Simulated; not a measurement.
# Ca2VO3, r2SCAN0: a self-consistent calculation at fixed positions

Program: an electronic-structure code (development build), plane waves with its own PAW datasets. The cell is a known structure type with other elements put in, at an estimated volume. It was generated, and needn't be a real material.

## Input

Lengths are in Å, energies in eV and positions fractional. Keys for the starting density, mixing and convergence are left out.

```yaml
crystal:
  lattice:
    - [0.0, 0.0, 3.270145]
    - [0.0, -3.791923, 0.0]
    - [6.140427, 1.895962, -1.635072]
  atoms:
    - { symbol: Ca, position: [0.65, 0.15, 0.3] }
    - { symbol: Ca, position: [0.35, 0.85, 0.7] }
    - { symbol: V, position: [0.0, 0.5, 0.0], spin: 2.0 }
    - { symbol: O, position: [0.84, 0.34, 0.68] }
    - { symbol: O, position: [0.16, 0.66, 0.32] }
    - { symbol: O, position: [0.0, 0.0, 0.0] }
kpoints:
  mp_grid: { grid: [6, 5, 3], shift: [0, 0, 0] }
magnetization:
  spin_polarized: true
scf:
  occupations: { method: fermi_dirac }
hamiltonian:
  pseudopotentials: { kind: paw }
  xc: r2scan0
basis:
  ecutwfc: 500
```

## Result

- Free energy: -8272.0294 eV per cell, -1378.6716 eV per atom (its zero depends on the PAW datasets)
- Energy extrapolated to zero smearing: -8272.0293 eV per cell
- Valence electrons: 51
- k-points at the start of the run: 46
- Spin: collinear
- Total spin moment of the cell: about 2.0 μB

Electrons near each atom are the smooth valence density's integral over a sphere (radii in Å: Ca 1.40, V 1.40, O 0.95). The spheres may overlap, only waves up to 11 Å⁻¹ are summed, and the values aren't ionic charges. The spin moments are the program's own, from other spheres that don't overlap.

| Atom | Electrons | Spin moment, μB |
|---|---|---|
| Ca 1 | 8.56 | 0.01 |
| Ca 2 | 8.56 | 0.01 |
| V 3 | 13.01 | 1.40 |
| O 4 | 5.76 | 0.02 |
| O 5 | 5.76 | 0.02 |
| O 6 | 5.88 | 0.03 |

Long-wave Fourier components of the smooth valence density, as its integral over the cell times exp(-iG·r), in electrons:

| h k l | d, Å | Re | Im |
|---|---|---|---|
| 0 0 1 | 6.140 | 7.08 | 0.00 |
| 0 1 0 | 3.623 | -2.18 | 0.00 |
| 0 1 -1 | 3.623 | -2.18 | 0.00 |
| 1 0 -1 | 3.160 | 11.3 | 0.00 |
| 1 0 0 | 3.160 | 11.3 | 0.00 |
| 0 0 2 | 3.070 | -2.11 | 0.00 |
| 0 1 1 | 2.782 | -4.88 | 0.00 |
| 0 1 -2 | 2.782 | -4.88 | 0.00 |
| 1 0 -2 | 2.555 | 12.5 | 0.00 |
| 1 0 1 | 2.555 | 12.5 | 0.00 |
| 1 1 -1 | 2.476 | -20.4 | 0.00 |
| 1 -1 0 | 2.476 | -20.4 | 0.00 |
| 1 1 0 | 2.297 | 2.86 | 0.00 |
| 1 1 -2 | 2.297 | 2.86 | 0.00 |

This state isn't known to be the ground state. A hybrid can settle in a wrong state on a partly filled d or f shell, so these values are doubtful.
